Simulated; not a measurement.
# La3Pt3Tl3C, r2SCAN with spin-orbit coupling: a self-consistent calculation at fixed positions

Program: an electronic-structure code (development build), plane waves with its own PAW datasets. The cell is a crystal's, with a point defect. It was generated, and needn't be a real material.

## Input

Lengths are in Å, energies in eV and positions fractional. Keys for the starting density, mixing and convergence are left out.

```yaml
crystal:
  lattice:
    - [7.992301, 0.025312, -0.035388]
    - [-3.974229, 6.885151, 0.167251]
    - [-0.018101, 0.088332, 4.124632]
  atoms:
    - { symbol: La, position: [0.589175, 0.997787, 0.488757] }
    - { symbol: La, position: [0.414849, 0.419788, 0.509835] }
    - { symbol: La, position: [0.996182, 0.585909, 0.492668] }
    - { symbol: Pt, position: [0.998652, 0.001414, 0.492865] }
    - { symbol: Tl, position: [0.243259, 0.993733, 0.002507] }
    - { symbol: Tl, position: [0.754423, 0.746709, 0.007488] }
    - { symbol: Tl, position: [0.987948, 0.239627, 0.005983] }
    - { symbol: Pt, position: [0.327613, 0.668232, 0.998581] }
    - { symbol: Pt, position: [0.672452, 0.335099, 0.986498] }
    - { symbol: C, position: [0.990448, 0.266442, 0.538337] }
kpoints:
  mp_grid: { grid: [3, 3, 5], shift: [0.0, 0.5, 0.5] }
magnetization:
  noncollinear: true
  spin_orbit: true
scf:
  occupations: { method: fermi_dirac }
hamiltonian:
  pseudopotentials: { kind: paw_fr }
  xc: r2scan
basis:
  ecutwfc: 500
```

## Result

- Free energy: -90820.7242 eV per cell, -9082.0724 eV per atom (its zero depends on the PAW datasets)
- Energy extrapolated to zero smearing: -90820.6322 eV per cell
- Valence electrons: 130
- k-points at the start of the run: 23
- Spin: spinor wavefunctions, with every site's spin moment under 0.01 μB

Electrons near each atom are the smooth valence density's integral over a sphere (radii in Å: La 1.40, Pt 1.40, Tl 1.40, C 1.06). The spheres may overlap, only waves up to 11 Å⁻¹ are summed, and the values aren't ionic charges.

| Atom | Electrons |
|---|---|
| La 1 | 8.18 |
| La 2 | 8.16 |
| La 3 | 8.24 |
| Pt 4 | 17.11 |
| Tl 5 | 11.42 |
| Tl 6 | 11.43 |
| Tl 7 | 11.78 |
| Pt 8 | 16.98 |
| Pt 9 | 16.99 |
| C 10 | 3.90 |

Long-wave Fourier components of the smooth valence density, as its integral over the cell times exp(-iG·r), in electrons:

| h k l | d, Å | Re | Im |
|---|---|---|---|
| 1 0 0 | 6.934 | 10.6 | 1.63 |
| 1 -1 0 | 6.894 | 3.58 | 3.44 |
| 0 1 0 | 6.893 | 4.95 | -2.68 |
| 0 0 1 | 4.122 | 19.7 | 0.14 |
| 2 -1 0 | 3.996 | 23.2 | 9.05 |
| 1 1 0 | 3.995 | 26.1 | -9.82 |
| 1 -2 0 | 3.972 | 20.2 | -6.15 |
| 0 1 1 | 3.607 | -10.7 | 1.37 |
| 1 -1 -1 | 3.584 | -14.2 | -2.84 |
| 1 0 1 | 3.565 | -15.1 | -0.93 |
| 1 0 -1 | 3.522 | -14.6 | 1.04 |
| 1 -1 1 | 3.493 | -13.2 | -4.50 |
| 0 1 -1 | 3.472 | -14.1 | 4.91 |
| 2 0 0 | 3.467 | 2.54 | 1.62 |

This state isn't known to be the ground state.
